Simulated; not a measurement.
# PdTm2, a composed functional: a self-consistent calculation at fixed positions

Program: an electronic-structure code (development build), plane waves with its own PAW datasets. The system is an isolated atom, molecule or cluster in a periodic box.

## Input

Lengths are in Å, energies in eV and positions fractional. Keys for the starting density, mixing and convergence are left out.

```yaml
crystal:
  lattice:
    - [13.768238, 0.0, 0.0]
    - [0.0, 10.678258, 0.0]
    - [0.0, 0.0, 10.730723]
  atoms:
    - { symbol: Pd, position: [0.491906333, 0.473889553, 0.572700545], spin: 1 }
    - { symbol: Tm, position: [0.666970318, 0.570601124, 0.532646225], spin: 2 }
    - { symbol: Tm, position: [0.333029682, 0.429398876, 0.427299455], spin: 2 }
kpoints:
  mp_grid: { grid: [1, 1, 1], shift: [0.0, 0.0, 0.0] }
magnetization:
  spin_polarized: true
scf:
  occupations: { method: fermi_dirac }
hamiltonian:
  pseudopotentials: { kind: paw }
  xc: { exchange: { rpw86: 0.15, slater: 0.85 }, correlation: vwn5 }
basis:
  ecutwfc: 420
```

## Result

- Free energy: -32353.9384 eV per cell, -10784.6461 eV per atom (its zero depends on the PAW datasets)
- Energy extrapolated to zero smearing: -32353.6157 eV per cell
- Valence electrons: 64
- k-points at the start of the run: 1
- Spin: collinear
- Total spin moment of the cell: about 0.0 μB

Electrons near each atom are the smooth valence density's integral over a sphere (radii in Å: Pd 1.40, Tm 1.40). The spheres may overlap, only waves up to 11 Å⁻¹ are summed, and the values aren't ionic charges. The spin moments are the program's own, from other spheres that don't overlap.

| Atom | Electrons | Spin moment, μB |
|---|---|---|
| Pd 1 | 17.19 | 0.00 |
| Tm 2 | 20.85 | -1.08 |
| Tm 3 | 20.83 | 1.06 |

Long-wave Fourier components of the smooth valence density, as its integral over the cell times exp(-iG·r), in electrons:

| h k l | d, Å | Re | Im |
|---|---|---|---|
| 1 0 0 | 13.768 | -40.1 | -0.91 |
| 0 0 1 | 10.731 | -57.0 | 2.57 |
| 0 1 0 | 10.678 | -57.0 | -2.87 |
| 1 0 1 | 8.464 | 23.9 | -5.78 |
| 1 0 -1 | 8.464 | 47.1 | 4.31 |
| 1 1 0 | 8.438 | 20.2 | 3.67 |
| 1 -1 0 | 8.438 | 52.3 | -1.94 |
| 0 1 1 | 7.569 | 46.2 | -1.09 |
| 0 1 -1 | 7.569 | 55.5 | 4.57 |
| 2 0 0 | 6.884 | -4.27 | 1.68 |
| 1 1 1 | 6.633 | -5.88 | 5.25 |
| 1 1 -1 | 6.633 | -29.4 | -8.24 |
| 1 -1 1 | 6.633 | -38.3 | 5.84 |
| 1 -1 -1 | 6.633 | -55.1 | -0.54 |

This state isn't known to be the ground state.
